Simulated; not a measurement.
# K2Nb2Ag4S8, r2SCAN: a self-consistent calculation at fixed positions

Program: an electronic-structure code (development build), plane waves with its own PAW datasets. The cell is a crystal's, with a point defect. It was generated, and needn't be a real material.

## Input

Lengths are in Å, energies in eV and positions fractional. Keys for the starting density, mixing and convergence are left out.

```yaml
crystal:
  lattice:
    - [-7.249926, 0.040532, 0.003826]
    - [-0.002814, 0.032265, 5.469531]
    - [-0.051209, 9.044681, 2.78867]
  atoms:
    - { symbol: K, position: [0.740335, 0.470208, 0.353537] }
    - { symbol: K, position: [0.252246, 0.830386, 0.646018] }
    - { symbol: Nb, position: [0.752649, 0.012806, 0.771799] }
    - { symbol: Ag, position: [0.26168, 0.795096, 0.19338] }
    - { symbol: S, position: [0.756379, 0.662466, 0.980613] }
    - { symbol: S, position: [0.234209, 0.593411, 0.015065] }
    - { symbol: Ag, position: [0.762179, 0.474898, 0.780413] }
    - { symbol: Ag, position: [0.263166, 0.280802, 0.213243] }
    - { symbol: S, position: [0.01136, 0.268703, 0.768432] }
    - { symbol: S, position: [0.972641, 0.070761, 0.21704] }
    - { symbol: S, position: [0.489489, 0.235848, 0.766728] }
    - { symbol: S, position: [0.498402, 0.001308, 0.232208] }
    - { symbol: Nb, position: [0.978922, 0.870364, 0.01758] }
    - { symbol: Ag, position: [0.506195, 0.934825, 0.997912] }
    - { symbol: S, position: [0.737386, 0.8911, 0.555897] }
    - { symbol: S, position: [0.250048, 0.425805, 0.424823] }
kpoints:
  mp_grid: { grid: [3, 4, 2], shift: [0.0, 0.0, 0.5] }
magnetization:
  spin_polarized: false
scf:
  occupations: { method: fermi_dirac }
  lower_state_search: "off"
hamiltonian:
  pseudopotentials: { kind: paw }
  xc: r2scan
basis:
  ecutwfc: 500
```

## Result

- Free energy: -49878.6933 eV per cell, -3117.4183 eV per atom (its zero depends on the PAW datasets)
- Energy extrapolated to zero smearing: -49878.5658 eV per cell
- Valence electrons: 168
- k-points at the start of the run: 12
- Spin: not polarised

Electrons near each atom are the smooth valence density's integral over a sphere (radii in Å: K 1.40, Nb 1.40, Ag 1.40, S 1.32). The spheres may overlap, only waves up to 11 Å⁻¹ are summed, and the values aren't ionic charges.

| Atom | Electrons |
|---|---|
| K 1 | 7.82 |
| K 2 | 7.81 |
| Nb 3 | 11.93 |
| Ag 4 | 18.74 |
| S 5 | 6.03 |
| S 6 | 5.74 |
| Ag 7 | 18.58 |
| Ag 8 | 18.68 |
| S 9 | 5.62 |
| S 10 | 5.35 |
| S 11 | 5.58 |
| S 12 | 5.67 |
| Nb 13 | 11.77 |
| Ag 14 | 18.49 |
| S 15 | 5.33 |
| S 16 | 5.28 |

Long-wave Fourier components of the smooth valence density, as its integral over the cell times exp(-iG·r), in electrons:

| h k l | d, Å | Re | Im |
|---|---|---|---|
| 0 0 1 | 9.028 | 39.0 | -6.51 |
| 1 0 0 | 7.250 | -7.85 | -3.87 |
| 1 0 1 | 5.684 | -55.3 | -0.19 |
| 1 0 -1 | 5.622 | 45.2 | -5.86 |
| 0 1 1 | 5.252 | 20.9 | 11.2 |
| 0 1 0 | 5.217 | 15.8 | 11.0 |
| 0 0 2 | 4.514 | -30.1 | -10.1 |
| 1 1 1 | 4.261 | -4.81 | 3.74 |
| 1 -1 -1 | 4.245 | -12.3 | 7.85 |
| 1 -1 0 | 4.239 | -13.1 | -5.52 |
| 1 1 0 | 4.230 | -7.78 | -7.61 |
| 0 1 2 | 4.072 | 28.5 | 9.97 |
| 0 1 -1 | 4.024 | 15.4 | 18.9 |
| 1 0 2 | 3.851 | -35.9 | 3.26 |

This state isn't known to be the ground state.
